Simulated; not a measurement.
# GdInAu2, a composed functional: a self-consistent calculation at fixed positions

Program: an electronic-structure code (development build), plane waves with its own PAW datasets. The cell matches entry 1510413 of the Crystallography Open Database, at 1.049 times its volume per atom.

## Input

Lengths are in Å, energies in eV and positions fractional. Keys for the starting density, mixing and convergence are left out.

```yaml
crystal:
  lattice:
    - [0.0, 3.52579046, 3.52579046]
    - [3.52579046, 0.0, 3.52579046]
    - [3.52579046, 3.52579046, 0.0]
  atoms:
    - { symbol: Gd, position: [0.5, 0.5, 0.5] }
    - { symbol: In, position: [0.0, 0.0, 0.0] }
    - { symbol: Au, position: [0.25, 0.25, 0.25] }
    - { symbol: Au, position: [0.75, 0.75, 0.75] }
kpoints:
  mp_grid: { grid: [5, 5, 5], shift: [0.0, 0.0, 0.0] }
magnetization:
  spin_polarized: false
scf:
  occupations: { method: gaussian, width: 0.1287 }
  lower_state_search: "off"
hamiltonian:
  pseudopotentials: { kind: paw }
  xc: { exchange: { pbe: 0.39, rpw86: 0.61 }, correlation: pbesol }
basis:
  ecutwfc: 420
```

## Result

- Free energy: -41442.8901 eV per cell, -10360.7225 eV per atom (its zero depends on the PAW datasets)
- Energy extrapolated to zero smearing: -41442.8332 eV per cell
- Valence electrons: 69
- k-points at the start of the run: 10
- Spin: not polarised

Electrons near each atom are the smooth valence density's integral over a sphere (radii in Å: Gd 1.40, In 1.40, Au 1.40). The spheres may overlap, only waves up to 11 Å⁻¹ are summed, and the values aren't ionic charges.

| Atom | Electrons |
|---|---|
| Gd 1 | 15.88 |
| In 2 | 11.44 |
| Au 3 | 17.87 |
| Au 4 | 17.87 |

Long-wave Fourier components of the smooth valence density, as its integral over the cell times exp(-iG·r), in electrons:

| h k l | d, Å | Re | Im |
|---|---|---|---|
| 0 0 1 | 4.071 | -3.60 | 0.00 |
| 0 1 0 | 4.071 | -3.60 | 0.00 |
| 1 0 0 | 4.071 | -3.60 | 0.00 |
| 1 1 1 | 4.071 | -3.60 | 0.00 |
| 0 1 1 | 3.526 | -6.13 | 0.00 |
| 1 0 1 | 3.526 | -6.13 | 0.00 |
| 1 1 0 | 3.526 | -6.13 | 0.00 |
| 0 1 -1 | 2.493 | 34.4 | 0.00 |
| 1 0 -1 | 2.493 | 34.4 | 0.00 |
| 1 1 2 | 2.493 | 34.4 | 0.00 |
| 1 -1 0 | 2.493 | 34.4 | 0.00 |
| 1 2 1 | 2.493 | 34.4 | 0.00 |
| 2 1 1 | 2.493 | 34.4 | 0.00 |
| 0 1 2 | 2.126 | -2.09 | 0.00 |

A later search on this cell and these settings reached a state 31 meV per atom lower, so the state above isn't the ground state.
